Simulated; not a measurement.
# Ti2Si4, r2SCAN: a self-consistent calculation at fixed positions

Program: an electronic-structure code (development build), plane waves with its own PAW datasets. The cell matches entry 1009012 of the Crystallography Open Database, at 0.996 times its volume per atom.

## Input

Lengths are in Å, energies in eV and positions fractional. Keys for the starting density, mixing and convergence are left out.

```yaml
crystal:
  lattice:
    - [2.21082491, 2.38607323, 9.06498127]
    - [-2.21082491, 2.38607323, 0.0]
    - [2.21082491, 2.38607323, 0.0]
  atoms:
    - { symbol: Ti, position: [0.0, 0.0, 0.0] }
    - { symbol: Ti, position: [0.5, 0.5, 0.0] }
    - { symbol: Si, position: [0.322, 0.0, 0.678] }
    - { symbol: Si, position: [0.822, 0.5, 0.678] }
    - { symbol: Si, position: [0.178, 0.5, 0.322] }
    - { symbol: Si, position: [0.678, 0.0, 0.322] }
kpoints:
  mp_grid: { grid: [2, 6, 6], shift: [0.0, 0.0, 0.5] }
magnetization:
  spin_polarized: false
scf:
  occupations: { method: fermi_dirac }
hamiltonian:
  pseudopotentials: { kind: paw }
  xc: r2scan
basis:
  ecutwfc: 500
```

## Result

- Free energy: -7566.2539 eV per cell, -1261.0423 eV per atom (its zero depends on the PAW datasets)
- Energy extrapolated to zero smearing: -7566.1875 eV per cell
- Valence electrons: 40
- k-points at the start of the run: 36
- Spin: not polarised

Electrons near each atom are the smooth valence density's integral over a sphere (radii in Å: Ti 1.40, Si 1.40). The spheres may overlap, only waves up to 11 Å⁻¹ are summed, and the values aren't ionic charges.

| Atom | Electrons |
|---|---|
| Ti 1 | 10.82 |
| Ti 2 | 10.82 |
| Si 3 | 3.34 |
| Si 4 | 3.34 |
| Si 5 | 3.34 |
| Si 6 | 3.34 |

Long-wave Fourier components of the smooth valence density, as its integral over the cell times exp(-iG·r), in electrons:

| h k l | d, Å | Re | Im |
|---|---|---|---|
| 2 0 0 | 4.532 | 13.1 | 0.00 |
| 0 0 1 | 3.054 | 12.8 | 0.00 |
| 1 1 0 | 3.054 | 12.8 | 0.00 |
| 1 -1 0 | 3.054 | 12.8 | 0.00 |
| 2 0 1 | 3.054 | 12.8 | 0.00 |
| 1 1 1 | 2.386 | 13.2 | 0.00 |
| 4 0 0 | 2.266 | 10.7 | 0.00 |
| 2 0 -1 | 2.211 | 11.4 | 0.00 |
| 3 1 0 | 2.211 | 11.4 | 0.00 |
| 3 -1 0 | 2.211 | 11.4 | 0.00 |
| 4 0 1 | 2.211 | 11.4 | 0.00 |
| 1 -1 1 | 2.211 | 11.3 | 0.00 |
| 1 -1 -1 | 2.111 | 9.86 | 0.00 |
| 3 1 1 | 2.111 | 9.86 | 0.00 |

This state isn't known to be the ground state.
